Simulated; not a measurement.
# Ni3Mg3Ag3, a composed functional: a self-consistent calculation at fixed positions

Program: an electronic-structure code (development build), plane waves with its own PAW datasets. The cell is a known structure type with other elements put in, at an estimated volume. It was generated, and needn't be a real material.

## Input

Lengths are in Å, energies in eV and positions fractional. Keys for the starting density, mixing and convergence are left out.

```yaml
crystal:
  lattice:
    - [6.843031, 0.0, 0.0]
    - [-3.421516, 5.92624, 0.0]
    - [0.0, 0.0, 3.760743]
  atoms:
    - { symbol: Ni, position: [0.3333, 0.6667, 0.5] }
    - { symbol: Ni, position: [0.6667, 0.3333, 0.5] }
    - { symbol: Mg, position: [0.2414, 0.0, 0.5] }
    - { symbol: Mg, position: [0.7586, 0.7586, 0.5] }
    - { symbol: Mg, position: [0.0, 0.2414, 0.5] }
    - { symbol: Ni, position: [0.0, 0.0, 0.0] }
    - { symbol: Ag, position: [0.58663, 0.0, 0.0] }
    - { symbol: Ag, position: [0.41337, 0.41337, 0.0] }
    - { symbol: Ag, position: [0.0, 0.58663, 0.0] }
kpoints:
  mp_grid: { grid: [2, 2, 3], shift: [0, 0, 0] }
magnetization:
  spin_polarized: false
scf:
  occupations: { method: fermi_dirac }
hamiltonian:
  pseudopotentials: { kind: paw }
  xc:
    exchange: pbe
    correlation: pbe
    exx: { coeff: 0.389, omega: 0.151 }
basis:
  ecutwfc: 420
```

## Result

The hybrid ran on the mesh above. Its free energy and density were then corrected to a 3×3×5 mesh, by adding the change that a PBE run showed between the two meshes.

- Free energy: -46068.2054 eV per cell, -5118.6895 eV per atom (its zero depends on the PAW datasets)
- Valence electrons: 141
- k-points at the start of the run: 6
- Spin: not polarised

Electrons near each atom are the smooth valence density's integral over a sphere (radii in Å: Ni 1.38, Mg 1.40, Ag 1.40). The spheres may overlap, only waves up to 11 Å⁻¹ are summed, and the values aren't ionic charges.

| Atom | Electrons |
|---|---|
| Ni 1 | 17.49 |
| Ni 2 | 17.49 |
| Mg 3 | 9.10 |
| Mg 4 | 9.10 |
| Mg 5 | 9.10 |
| Ni 6 | 17.77 |
| Ag 7 | 18.02 |
| Ag 8 | 18.01 |
| Ag 9 | 18.02 |

Long-wave Fourier components of the smooth valence density, as its integral over the cell times exp(-iG·r), in electrons:

| h k l | d, Å | Re | Im |
|---|---|---|---|
| 0 1 0 | 5.926 | -2.23 | 0.00 |
| 1 0 0 | 5.926 | -2.23 | 0.00 |
| 1 -1 0 | 5.926 | -2.25 | 0.00 |
| 0 0 1 | 3.761 | 5.17 | 0.00 |
| 1 1 0 | 3.421 | 19.9 | 12.4 |
| 2 -1 0 | 3.421 | 19.9 | -12.4 |
| 1 -2 0 | 3.421 | 19.9 | 12.4 |
| 0 1 1 | 3.175 | 10.8 | 0.00 |
| 0 1 -1 | 3.175 | 10.8 | 0.00 |
| 1 0 1 | 3.175 | 10.8 | 0.00 |
| 1 0 -1 | 3.175 | 10.8 | 0.00 |
| 1 -1 1 | 3.175 | 10.8 | 0.00 |
| 1 -1 -1 | 3.175 | 10.8 | 0.00 |
| 0 2 0 | 2.963 | 17.3 | 0.00 |

This state isn't known to be the ground state.
